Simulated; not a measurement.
# Ni2Se2, HSE06: a self-consistent calculation at fixed positions

Program: an electronic-structure code (development build), plane waves with its own PAW datasets. The cell is strained, with displaced atoms. It was generated, and needn't be a real material.

## Input

Lengths are in Å, energies in eV and positions fractional. Keys for the starting density, mixing and convergence are left out.

```yaml
crystal:
  lattice:
    - [1.803806, 3.108982, -0.038843]
    - [-1.809932, 3.112518, 0.006676]
    - [-0.066623, -0.027182, 5.318015]
  atoms:
    - { symbol: Ni, position: [0.956617, 0.001085, 0.012919] }
    - { symbol: Ni, position: [0.003748, 0.988786, 0.557421] }
    - { symbol: Se, position: [0.290026, 0.389257, 0.195522] }
    - { symbol: Se, position: [0.659124, 0.635214, 0.772214] }
kpoints:
  mp_grid: { grid: [4, 4, 2], shift: [0, 0, 0] }
magnetization:
  spin_polarized: false
scf:
  occupations: { method: cold, width: 0.0493 }
hamiltonian:
  pseudopotentials: { kind: paw }
  xc: hse06
basis:
  ecutwfc: 420
```

## Result

The hybrid ran on the mesh above. Its free energy and density were then corrected to a 6×6×4 mesh, by adding the change that a PBE run showed between the two meshes.

- Free energy: -22616.3501 eV per cell, -5654.0875 eV per atom (its zero depends on the PAW datasets)
- Valence electrons: 68
- k-points at the start of the run: 20
- Spin: not polarised

Electrons near each atom are the smooth valence density's integral over a sphere (radii in Å: Ni 1.38, Se 1.40). The spheres may overlap, only waves up to 11 Å⁻¹ are summed, and the values aren't ionic charges.

| Atom | Electrons |
|---|---|
| Ni 1 | 18.34 |
| Ni 2 | 17.72 |
| Se 3 | 15.28 |
| Se 4 | 15.28 |

Long-wave Fourier components of the smooth valence density, as its integral over the cell times exp(-iG·r), in electrons:

| h k l | d, Å | Re | Im |
|---|---|---|---|
| 0 0 1 | 5.316 | 7.56 | 5.09 |
| 0 1 0 | 3.127 | 12.0 | 2.11 |
| 1 0 0 | 3.121 | 18.5 | 1.98 |
| 1 1 0 | 3.111 | 19.5 | 3.67 |
| 1 0 -1 | 2.724 | 16.0 | 1.12 |
| 0 1 1 | 2.715 | -16.7 | 2.22 |
| 1 1 -1 | 2.697 | -19.7 | -0.39 |
| 0 1 -1 | 2.676 | 11.2 | -6.25 |
| 1 1 1 | 2.673 | 16.6 | 9.42 |
| 1 0 1 | 2.661 | -18.3 | 2.25 |
| 0 0 2 | 2.658 | 4.96 | -14.2 |
| 1 0 -2 | 2.051 | 30.4 | 11.0 |
| 0 1 2 | 2.042 | 23.9 | -7.72 |
| 1 1 -2 | 2.031 | 15.4 | 12.1 |

This state isn't known to be the ground state.
